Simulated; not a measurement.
# AgO, PBE: a self-consistent calculation at fixed positions

Program: an electronic-structure code (development build), plane waves with its own PAW datasets. The system is an isolated atom, molecule or cluster in a periodic box.

## Input

Lengths are in Å, energies in eV and positions fractional. Keys for the starting density, mixing and convergence are left out.

```yaml
crystal:
  lattice:
    - [12.838399, 0.0, 0.0]
    - [0.0, 12.838399, 0.0]
    - [0.0, 0.0, 12.838399]
  atoms:
    - { symbol: Ag, position: [0.5, 0.5, 0.410475818], spin: 2.0 }
    - { symbol: O, position: [0.5, 0.5, 0.589524182] }
kpoints:
  mp_grid: { grid: [1, 1, 1], shift: [0.0, 0.0, 0.0] }
magnetization:
  spin_polarized: true
scf:
  occupations: { method: fermi_dirac }
hamiltonian:
  pseudopotentials: { kind: paw }
  xc: pbe
basis:
  ecutwfc: 420
total_charge: 1
```

## Result

- Free energy: -8144.5586 eV per cell, -4072.2793 eV per atom (its zero depends on the PAW datasets)
- Energy extrapolated to zero smearing: -8144.5528 eV per cell
- Valence electrons: 24
- k-points at the start of the run: 1
- Spin: collinear
- Total spin moment of the cell: about 2.0 μB

Electrons near each atom are the smooth valence density's integral over a sphere (radii in Å: Ag 1.40, O 0.95). The spheres may overlap, only waves up to 11 Å⁻¹ are summed, and the values aren't ionic charges. The spin moments are the program's own, from other spheres that don't overlap.

| Atom | Electrons | Spin moment, μB |
|---|---|---|
| Ag 1 | 17.59 | 0.10 |
| O 2 | 5.00 | 1.74 |

Long-wave Fourier components of the smooth valence density, as its integral over the cell times exp(-iG·r), in electrons:

| h k l | d, Å | Re | Im |
|---|---|---|---|
| 0 0 1 | 12.838 | -19.9 | -6.36 |
| 0 1 0 | 12.838 | -23.5 | 0.00 |
| 1 0 0 | 12.838 | -23.5 | 0.00 |
| 0 1 1 | 9.078 | 19.5 | 6.23 |
| 0 1 -1 | 9.078 | 19.5 | -6.23 |
| 1 0 1 | 9.078 | 19.5 | 6.23 |
| 1 0 -1 | 9.078 | 19.5 | -6.23 |
| 1 1 0 | 9.078 | 23.0 | 0.00 |
| 1 -1 0 | 9.078 | 23.0 | 0.00 |
| 1 1 1 | 7.412 | -19.1 | -6.10 |
| 1 1 -1 | 7.412 | -19.1 | 6.10 |
| 1 -1 1 | 7.412 | -19.1 | -6.10 |
| 1 -1 -1 | 7.412 | -19.1 | 6.10 |
| 0 0 2 | 6.419 | 9.65 | 10.2 |

This state isn't known to be the ground state.
